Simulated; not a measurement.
# Bi2Cd4, r2SCAN: a self-consistent calculation at fixed positions

Program: an electronic-structure code (development build), plane waves with its own PAW datasets. The cell is a known structure type with other elements put in, at an estimated volume. It was generated, and needn't be a real material.

## Input

Lengths are in Å, energies in eV and positions fractional. Keys for the starting density, mixing and convergence are left out.

```yaml
crystal:
  lattice:
    - [0.0, 4.190087, 4.190087]
    - [4.190087, 0.0, 4.190087]
    - [4.190087, 4.190087, 0.0]
  atoms:
    - { symbol: Bi, position: [0.0, 0.0, 0.0] }
    - { symbol: Bi, position: [0.25, 0.25, 0.25] }
    - { symbol: Cd, position: [0.625, 0.625, 0.625] }
    - { symbol: Cd, position: [0.125, 0.625, 0.625] }
    - { symbol: Cd, position: [0.625, 0.625, 0.125] }
    - { symbol: Cd, position: [0.625, 0.125, 0.625] }
kpoints:
  mp_grid: { grid: [4, 4, 4], shift: [0.0, 0.0, 0.0] }
magnetization:
  spin_polarized: false
scf:
  occupations: { method: fermi_dirac }
  lower_state_search: "off"
hamiltonian:
  pseudopotentials: { kind: paw }
  xc: r2scan
basis:
  ecutwfc: 500
```

## Result

- Free energy: -57893.7346 eV per cell, -9648.9558 eV per atom (its zero depends on the PAW datasets)
- Energy extrapolated to zero smearing: -57893.6786 eV per cell
- Valence electrons: 110
- k-points at the start of the run: 8
- Spin: not polarised

Electrons near each atom are the smooth valence density's integral over a sphere (radii in Å: Bi 1.40, Cd 1.40). The spheres may overlap, only waves up to 11 Å⁻¹ are summed, and the values aren't ionic charges.

| Atom | Electrons |
|---|---|
| Bi 1 | 12.73 |
| Bi 2 | 12.73 |
| Cd 3 | 18.74 |
| Cd 4 | 18.74 |
| Cd 5 | 18.74 |
| Cd 6 | 18.74 |

Long-wave Fourier components of the smooth valence density, as its integral over the cell times exp(-iG·r), in electrons:

| h k l | d, Å | Re | Im |
|---|---|---|---|
| 0 1 0 | 4.838 | -12.5 | 12.5 |
| 1 0 0 | 4.838 | -12.5 | 12.5 |
| 1 1 1 | 4.838 | -12.5 | -12.5 |
| 0 0 1 | 4.838 | -12.5 | 12.5 |
| 1 -1 0 | 2.963 | 15.5 | 0.00 |
| 0 1 -1 | 2.963 | 15.5 | 0.00 |
| 1 0 -1 | 2.963 | 15.5 | 0.00 |
| 1 2 1 | 2.963 | 15.5 | 0.00 |
| 2 1 1 | 2.963 | 15.5 | 0.00 |
| 1 1 2 | 2.963 | 15.5 | 0.00 |
| 0 2 1 | 2.527 | 23.0 | 23.0 |
| 1 2 2 | 2.527 | 23.0 | -23.0 |
| 1 -1 1 | 2.527 | 23.0 | -23.0 |
| 1 -1 -1 | 2.527 | 23.0 | 23.0 |

This state isn't known to be the ground state.
